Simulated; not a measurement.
# F6VHf, r2SCAN with spin-orbit coupling: a self-consistent calculation at fixed positions

Program: an electronic-structure code (development build), plane waves with its own PAW datasets. The cell matches entry 1532184 of the Crystallography Open Database, at 1.040 times its volume per atom.

## Input

Lengths are in Å, energies in eV and positions fractional. Keys for the starting density, mixing and convergence are left out.

```yaml
crystal:
  lattice:
    - [0.0, 4.073376, 4.073376]
    - [4.073376, 0.0, 4.073376]
    - [4.073376, 4.073376, 0.0]
  atoms:
    - { symbol: F, position: [0.24491, 0.24491, 0.75509] }
    - { symbol: F, position: [0.75509, 0.75509, 0.24491] }
    - { symbol: F, position: [0.75509, 0.24491, 0.24491] }
    - { symbol: F, position: [0.24491, 0.75509, 0.75509] }
    - { symbol: F, position: [0.24491, 0.75509, 0.24491] }
    - { symbol: F, position: [0.75509, 0.24491, 0.75509] }
    - { symbol: V, position: [0.5, 0.5, 0.5] }
    - { symbol: Hf, position: [0.0, 0.0, 0.0] }
kpoints:
  mp_grid: { grid: [4, 4, 4], shift: [0.0, 0.0, 0.0] }
magnetization:
  noncollinear: true
  spin_orbit: true
scf:
  occupations: { method: fermi_dirac, width: 0.0645 }
hamiltonian:
  pseudopotentials: { kind: paw_fr }
  xc: r2scan
basis:
  ecutwfc: 500
```

## Result

- Free energy: -23491.3107 eV per cell, -2936.4138 eV per atom (its zero depends on the PAW datasets)
- Energy extrapolated to zero smearing: -23491.2090 eV per cell
- Valence electrons: 81
- k-points at the start of the run: 8
- Spin: spinor wavefunctions, with every site's spin moment under 0.01 μB

Electrons near each atom are the smooth valence density's integral over a sphere (radii in Å: F 0.96, V 1.40, Hf 1.40). The spheres may overlap, only waves up to 11 Å⁻¹ are summed, and the values aren't ionic charges.

| Atom | Electrons |
|---|---|
| F 1 | 6.79 |
| F 2 | 6.79 |
| F 3 | 6.79 |
| F 4 | 6.79 |
| F 5 | 6.79 |
| F 6 | 6.79 |
| V 7 | 12.12 |
| Hf 8 | 24.51 |

Long-wave Fourier components of the smooth valence density, as its integral over the cell times exp(-iG·r), in electrons:

| h k l | d, Å | Re | Im |
|---|---|---|---|
| 0 0 1 | 4.704 | 12.1 | 0.00 |
| 0 1 0 | 4.704 | 12.1 | 0.00 |
| 1 0 0 | 4.704 | 12.1 | 0.00 |
| 1 1 1 | 4.704 | 12.1 | 0.00 |
| 0 1 1 | 4.073 | 42.3 | 0.00 |
| 1 0 1 | 4.073 | 42.3 | 0.00 |
| 1 1 0 | 4.073 | 42.3 | 0.00 |
| 0 1 -1 | 2.880 | 14.2 | 0.00 |
| 1 0 -1 | 2.880 | 14.2 | 0.00 |
| 1 1 2 | 2.880 | 14.2 | 0.00 |
| 1 2 1 | 2.880 | 14.2 | 0.00 |
| 1 -1 0 | 2.880 | 14.2 | 0.00 |
| 2 1 1 | 2.880 | 14.2 | 0.00 |
| 0 1 2 | 2.456 | 7.53 | 0.00 |

A later search on this cell and these settings reached a state 345 meV per atom lower, so the state above isn't the ground state.
